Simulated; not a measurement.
# Li4W4Se8, r2SCAN: a self-consistent calculation at fixed positions

Program: an electronic-structure code (development build), plane waves with its own PAW datasets. The cell is a known structure type with other elements put in, at an estimated volume. It was generated, and needn't be a real material.

## Input

Lengths are in Å, energies in eV and positions fractional. Keys for the starting density, mixing and convergence are left out.

```yaml
crystal:
  lattice:
    - [6.766062, 0.0, 0.0]
    - [0.0, 8.170339, 0.0]
    - [0.0, 0.0, 6.474412]
  atoms:
    - { symbol: Li, position: [0.4178, 0.1445, 0.1255] }
    - { symbol: Li, position: [0.5822, 0.8555, 0.6255] }
    - { symbol: Li, position: [0.0822, 0.6445, 0.6255] }
    - { symbol: Li, position: [0.9178, 0.3555, 0.1255] }
    - { symbol: W, position: [0.0736, 0.1271, 0.6135] }
    - { symbol: W, position: [0.9264, 0.8729, 0.1135] }
    - { symbol: W, position: [0.4264, 0.6271, 0.1135] }
    - { symbol: W, position: [0.5736, 0.3729, 0.6135] }
    - { symbol: Se, position: [0.0951, 0.6351, 0.0065] }
    - { symbol: Se, position: [0.9049, 0.3649, 0.5065] }
    - { symbol: Se, position: [0.4049, 0.1351, 0.5065] }
    - { symbol: Se, position: [0.5951, 0.8649, 0.0065] }
    - { symbol: Se, position: [0.0659, 0.1153, 0.9879] }
    - { symbol: Se, position: [0.9341, 0.8847, 0.4879] }
    - { symbol: Se, position: [0.4341, 0.6153, 0.4879] }
    - { symbol: Se, position: [0.5659, 0.3847, 0.9879] }
kpoints:
  mp_grid: { grid: [3, 3, 3], shift: [0.0, 0.5, 0.5] }
magnetization:
  spin_polarized: false
scf:
  occupations: { method: fermi_dirac }
  lower_state_search: "off"
hamiltonian:
  pseudopotentials: { kind: paw }
  xc: r2scan
basis:
  ecutwfc: 500
```

## Result

- Free energy: -86237.1921 eV per cell, -5389.8245 eV per atom (its zero depends on the PAW datasets)
- Energy extrapolated to zero smearing: -86237.0121 eV per cell
- Valence electrons: 196
- k-points at the start of the run: 8
- Spin: not polarised

Electrons near each atom are the smooth valence density's integral over a sphere (radii in Å: Li 1.40, W 1.40, Se 1.40). The spheres may overlap, only waves up to 11 Å⁻¹ are summed, and the values aren't ionic charges.

| Atom | Electrons |
|---|---|
| Li 1 | 2.81 |
| Li 2 | 2.81 |
| Li 3 | 2.81 |
| Li 4 | 2.81 |
| W 5 | 12.69 |
| W 6 | 12.69 |
| W 7 | 12.69 |
| W 8 | 12.69 |
| Se 9 | 15.43 |
| Se 10 | 15.43 |
| Se 11 | 15.43 |
| Se 12 | 15.43 |
| Se 13 | 15.42 |
| Se 14 | 15.42 |
| Se 15 | 15.42 |
| Se 16 | 15.42 |

Long-wave Fourier components of the smooth valence density, as its integral over the cell times exp(-iG·r), in electrons:

| h k l | d, Å | Re | Im |
|---|---|---|---|
| 1 1 0 | 5.211 | 30.3 | 0.00 |
| 1 -1 0 | 5.211 | 30.3 | 0.00 |
| 0 1 1 | 5.074 | 19.7 | 23.3 |
| 0 1 -1 | 5.074 | -19.7 | 23.3 |
| 0 2 0 | 4.085 | -3.38 | 0.00 |
| 1 1 1 | 4.059 | 7.93 | 10.8 |
| 1 1 -1 | 4.059 | -7.93 | 10.8 |
| 1 -1 1 | 4.059 | 7.93 | 10.8 |
| 1 -1 -1 | 4.059 | -7.93 | 10.8 |
| 1 2 0 | 3.497 | -64.8 | 0.00 |
| 1 -2 0 | 3.497 | 64.8 | 0.00 |
| 2 0 0 | 3.383 | 73.0 | 0.00 |
| 0 0 2 | 3.237 | 95.5 | -35.8 |
| 2 1 0 | 3.126 | -3.05 | 0.00 |

This state isn't known to be the ground state.
